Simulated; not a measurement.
# Lu2Si2S2, a composed functional: a self-consistent calculation at fixed positions

Program: an electronic-structure code (development build), plane waves with its own PAW datasets. The cell is a known structure type with other elements put in, at an estimated volume. It was generated, and needn't be a real material.

## Input

Lengths are in Å, energies in eV and positions fractional. Keys for the starting density, mixing and convergence are left out.

```yaml
crystal:
  lattice:
    - [2.13117, 3.691295, 0.0]
    - [-2.13117, 3.691295, 0.0]
    - [0.0, 0.0, 7.143192]
  atoms:
    - { symbol: Lu, position: [0.0, 0.0, 0.0] }
    - { symbol: Lu, position: [0.0, 0.0, 0.5] }
    - { symbol: Si, position: [0.3333, 0.3334, 0.295] }
    - { symbol: Si, position: [0.3334, 0.3333, 0.705] }
    - { symbol: S, position: [0.6667, 0.6666, 0.222] }
    - { symbol: S, position: [0.6666, 0.6667, 0.778] }
kpoints:
  mp_grid: { grid: [5, 5, 3], shift: [0.0, 0.0, 0.0] }
magnetization:
  spin_polarized: false
scf:
  occupations: { method: cold, width: 0.0109 }
  lower_state_search: "off"
hamiltonian:
  pseudopotentials: { kind: paw }
  xc: { exchange: pbe, correlation: pbe }
basis:
  ecutwfc: 420
```

## Result

- Free energy: -32542.5072 eV per cell, -5423.7512 eV per atom (its zero depends on the PAW datasets)
- Energy extrapolated to zero smearing: -32542.5072 eV per cell
- Valence electrons: 70
- k-points at the start of the run: 24
- Spin: not polarised

Electrons near each atom are the smooth valence density's integral over a sphere (radii in Å: Lu 1.40, Si 1.40, S 1.32). The spheres may overlap, only waves up to 11 Å⁻¹ are summed, and the values aren't ionic charges.

| Atom | Electrons |
|---|---|
| Lu 1 | 22.81 |
| Lu 2 | 22.98 |
| Si 3 | 3.37 |
| Si 4 | 3.37 |
| S 5 | 5.38 |
| S 6 | 5.38 |

Long-wave Fourier components of the smooth valence density, as its integral over the cell times exp(-iG·r), in electrons:

| h k l | d, Å | Re | Im |
|---|---|---|---|
| 1 1 0 | 3.691 | 33.0 | -2.95 |
| 0 1 0 | 3.691 | 33.0 | 2.95 |
| 1 0 0 | 3.691 | 33.0 | 2.95 |
| 0 0 2 | 3.572 | 28.5 | 0.00 |
| 1 1 1 | 3.279 | -0.19 | -1.57 |
| 1 1 -1 | 3.279 | -0.19 | -1.57 |
| 0 1 1 | 3.279 | -0.19 | 1.57 |
| 0 1 -1 | 3.279 | -0.19 | 1.56 |
| 1 0 1 | 3.279 | -0.19 | 1.56 |
| 1 0 -1 | 3.279 | -0.19 | 1.57 |
| 1 1 2 | 2.567 | 33.2 | 2.24 |
| 1 1 -2 | 2.567 | 33.2 | 2.24 |
| 0 1 2 | 2.567 | 33.2 | -2.24 |
| 0 1 -2 | 2.567 | 33.2 | -2.24 |

This state isn't known to be the ground state.
